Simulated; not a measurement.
# O6Ge2Cu2, r2SCAN: a self-consistent calculation at fixed positions

Program: an electronic-structure code (development build), plane waves with its own PAW datasets. The cell is strained, with displaced atoms. It was generated, and needn't be a real material.

## Input

Lengths are in Å, energies in eV and positions fractional. Keys for the starting density, mixing and convergence are left out.

```yaml
crystal:
  lattice:
    - [4.719582, -0.019764, 0.020317]
    - [-0.034819, 8.268899, 0.034382]
    - [0.012458, 0.011967, 2.906229]
  atoms:
    - { symbol: O, position: [0.308845, 0.074284, 0.507333] }
    - { symbol: O, position: [0.732609, 0.913052, 0.560535] }
    - { symbol: O, position: [0.316368, 0.423211, 0.452911] }
    - { symbol: O, position: [0.732744, 0.570841, 0.500836] }
    - { symbol: Ge, position: [0.068679, 0.230737, 0.491899] }
    - { symbol: Ge, position: [0.922736, 0.769593, 0.472663] }
    - { symbol: O, position: [0.855525, 0.257527, 0.008779] }
    - { symbol: O, position: [0.130274, 0.757243, 0.970307] }
    - { symbol: Cu, position: [0.544208, 0.999239, 0.028586] }
    - { symbol: Cu, position: [0.457739, 0.508283, 0.039519] }
kpoints:
  mp_grid: { grid: [4, 2, 6], shift: [0.0, 0.0, 0.0] }
magnetization:
  spin_polarized: false
scf:
  occupations: { method: fermi_dirac }
hamiltonian:
  pseudopotentials: { kind: paw }
  xc: r2scan
basis:
  ecutwfc: 500
```

## Result

- Free energy: -25273.3124 eV per cell, -2527.3312 eV per atom (its zero depends on the PAW datasets)
- Energy extrapolated to zero smearing: -25273.2467 eV per cell
- Valence electrons: 102
- k-points at the start of the run: 28
- Spin: not polarised

Electrons near each atom are the smooth valence density's integral over a sphere (radii in Å: O 0.95, Ge 1.40, Cu 1.40). The spheres may overlap, only waves up to 11 Å⁻¹ are summed, and the values aren't ionic charges.

| Atom | Electrons |
|---|---|
| O 1 | 5.82 |
| O 2 | 6.12 |
| O 3 | 5.97 |
| O 4 | 5.68 |
| Ge 5 | 14.48 |
| Ge 6 | 15.78 |
| O 7 | 5.79 |
| O 8 | 5.86 |
| Cu 9 | 19.51 |
| Cu 10 | 20.12 |

Long-wave Fourier components of the smooth valence density, as the integral over the cell of the density times exp(-iG·r), in electrons:

| h k l | d, Å | Re | Im |
|---|---|---|---|
| 0 1 0 | 8.268 | 2.90 | 1.26 |
| 1 0 0 | 4.719 | -9.95 | 1.84 |
| 0 2 0 | 4.134 | 12.5 | 0.17 |
| 1 -1 0 | 4.114 | 13.3 | 7.39 |
| 1 1 0 | 4.084 | -8.26 | 8.48 |
| 1 -2 0 | 3.123 | -50.4 | -2.04 |
| 1 2 0 | 3.097 | -56.4 | 1.16 |
| 0 0 1 | 2.906 | 1.03 | -6.96 |
| 0 3 0 | 2.756 | -7.35 | 2.36 |
| 0 1 1 | 2.749 | -2.76 | 4.10 |
| 0 1 -1 | 2.735 | -0.55 | -2.58 |
| 1 0 1 | 2.484 | -32.5 | 3.98 |
| 1 0 -1 | 2.465 | -29.7 | -4.64 |
| 1 -3 0 | 2.389 | 6.92 | 6.32 |

This state isn't known to be the ground state.
